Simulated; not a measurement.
# F6Rb2KCr, PBE +U: a self-consistent calculation at fixed positions

Program: an electronic-structure code (development build), plane waves with its own PAW datasets. The cell is strained, with displaced atoms. It was generated, and needn't be a real material.

## Input

Lengths are in Å, energies in eV and positions fractional. Keys for the starting density, mixing and convergence are left out.

```yaml
crystal:
  lattice:
    - [-0.005935, 4.438067, 4.465734]
    - [4.478211, -0.012849, 4.472648]
    - [4.496236, 4.463007, -0.030875]
  atoms:
    - { symbol: F, position: [0.779223, 0.221874, 0.217983] }
    - { symbol: F, position: [0.217947, 0.790404, 0.21886] }
    - { symbol: F, position: [0.220805, 0.782764, 0.790997] }
    - { symbol: F, position: [0.775978, 0.224457, 0.77472] }
    - { symbol: F, position: [0.219835, 0.21832, 0.780707] }
    - { symbol: F, position: [0.771678, 0.792484, 0.233188] }
    - { symbol: Rb, position: [0.258986, 0.244428, 0.236595] }
    - { symbol: Rb, position: [0.743039, 0.730704, 0.760719] }
    - { symbol: K, position: [0.503582, 0.492514, 0.505134] }
    - { symbol: Cr, position: [0.011165, 0.992345, 0.996579] }
kpoints:
  mp_grid: { grid: [4, 4, 4], shift: [0.5, 0.0, 0.5] }
magnetization:
  spin_polarized: true
scf:
  occupations: { method: fermi_dirac, width: 0.0132 }
hamiltonian:
  pseudopotentials: { kind: paw }
  xc: pbe
  hubbard:
    projectors: all-electron-ortho-atomic
    sites:
      - { species: Cr, l: d, u_eff: 6.03 }
      - { species: F, l: p, u_eff: 0.0 }
    v: [{ species: [Cr, F], l: [d, p], v: 0.36, r_cut: 2.237 }]
basis:
  ecutwfc: 420
```

## Result

- Free energy: -16309.1138 eV per cell, -1630.9114 eV per atom (its zero depends on the PAW datasets)
- Energy extrapolated to zero smearing: -16309.1138 eV per cell
- Valence electrons: 83
- k-points at the start of the run: 32
- Spin: collinear
- Total spin moment of the cell: about 3.0 μB

Electrons near each atom are the smooth valence density's integral over a sphere (radii in Å: F 0.96, Rb 1.40, K 1.40, Cr 1.40). The spheres may overlap, only waves up to 11 Å⁻¹ are summed, and the values aren't ionic charges. The spin moments are the program's own, from other spheres that don't overlap.

| Atom | Electrons | Spin moment, μB |
|---|---|---|
| F 1 | 6.70 | -0.01 |
| F 2 | 6.72 | 0.00 |
| F 3 | 6.74 | 0.01 |
| F 4 | 6.70 | -0.01 |
| F 5 | 6.72 | 0.00 |
| F 6 | 6.71 | -0.01 |
| Rb 7 | 7.44 | 0.00 |
| Rb 8 | 7.44 | 0.00 |
| K 9 | 7.93 | 0.00 |
| Cr 10 | 13.87 | 2.39 |

Long-wave Fourier components of the smooth valence density, as its integral over the cell times exp(-iG·r), in electrons:

| h k l | d, Å | Re | Im |
|---|---|---|---|
| 0 0 1 | 5.198 | 12.8 | 0.34 |
| 0 1 0 | 5.170 | 12.2 | -0.14 |
| 1 0 0 | 5.160 | 10.8 | -0.48 |
| 1 1 1 | 5.151 | 13.0 | -0.26 |
| 0 1 1 | 4.490 | 19.5 | -1.02 |
| 1 1 0 | 4.484 | 19.5 | -1.41 |
| 1 0 1 | 4.457 | 19.2 | -1.98 |
| 1 0 -1 | 3.182 | 13.8 | -2.02 |
| 0 1 -1 | 3.175 | 13.9 | 2.05 |
| 1 1 2 | 3.167 | 14.0 | 0.29 |
| 1 2 1 | 3.165 | 14.5 | 2.90 |
| 1 -1 0 | 3.159 | 13.8 | -2.39 |
| 2 1 1 | 3.148 | 13.7 | -0.53 |
| 1 1 -1 | 2.714 | 1.69 | -0.98 |

This state isn't known to be the ground state.
